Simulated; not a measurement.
# BaTiO3, PBE0: a self-consistent calculation at fixed positions

Program: an electronic-structure code (development build), plane waves with its own PAW datasets. The cell is strained, with displaced atoms. It was generated, and needn't be a real material.

## Input

Lengths are in Å, energies in eV and positions fractional. Keys for the starting density, mixing and convergence are left out.

```yaml
crystal:
  lattice:
    - [4.079017, -0.023957, 0.009936]
    - [-0.013638, 4.063245, 0.017057]
    - [0.020194, 0.02723, 4.018558]
  atoms:
    - { symbol: Ba, position: [0.010357, 0.024878, 0.00764] }
    - { symbol: Ti, position: [0.488249, 0.454874, 0.486274], spin: 1.0 }
    - { symbol: O, position: [0.510727, 0.479123, 0.990001] }
    - { symbol: O, position: [0.030923, 0.513857, 0.529806] }
    - { symbol: O, position: [0.528984, 0.01006, 0.553165] }
kpoints:
  mp_grid: { grid: [3, 3, 3], shift: [0, 0, 0] }
magnetization:
  spin_polarized: true
scf:
  occupations: { method: fermi_dirac }
hamiltonian:
  pseudopotentials: { kind: paw }
  xc: pbe0
basis:
  ecutwfc: 420
```

## Result

The hybrid ran on the mesh above. Its free energy and density were then corrected to a 5×5×5 mesh, by adding the change that a PBE run showed between the two meshes.

- Free energy: -10162.5012 eV per cell, -2032.5002 eV per atom (its zero depends on the PAW datasets)
- Valence electrons: 40
- k-points at the start of the run: 14
- Spin: collinear, with every site's spin moment under 0.01 μB

Electrons near each atom are the smooth valence density's integral over a sphere (radii in Å: Ba 1.40, Ti 1.40, O 0.95). The spheres may overlap, only waves up to 11 Å⁻¹ are summed, and the values aren't ionic charges.

| Atom | Electrons |
|---|---|
| Ba 1 | 7.41 |
| Ti 2 | 11.68 |
| O 3 | 5.73 |
| O 4 | 5.73 |
| O 5 | 5.74 |

Long-wave Fourier components of the smooth valence density, as its integral over the cell times exp(-iG·r), in electrons:

| h k l | d, Å | Re | Im |
|---|---|---|---|
| 1 0 0 | 4.079 | -8.50 | -0.73 |
| 0 1 0 | 4.063 | -8.19 | -3.84 |
| 0 0 1 | 4.018 | -8.08 | 2.03 |
| 1 -1 0 | 2.892 | 5.43 | -1.02 |
| 1 0 1 | 2.873 | 5.20 | 0.26 |
| 0 1 1 | 2.873 | 5.30 | 1.54 |
| 1 1 0 | 2.865 | 5.36 | 4.36 |
| 1 0 -1 | 2.852 | 5.47 | 1.16 |
| 0 1 -1 | 2.841 | 5.46 | 0.00 |
| 1 -1 -1 | 2.350 | 7.35 | 2.06 |
| 1 1 1 | 2.347 | 6.76 | -6.26 |
| 1 -1 1 | 2.345 | 6.80 | -2.42 |
| 1 1 -1 | 2.319 | 7.30 | -1.88 |
| 2 0 0 | 2.039 | 14.7 | -2.17 |

This state isn't known to be the ground state. A hybrid can settle in a wrong state on a partly filled d or f shell, so these values are doubtful.
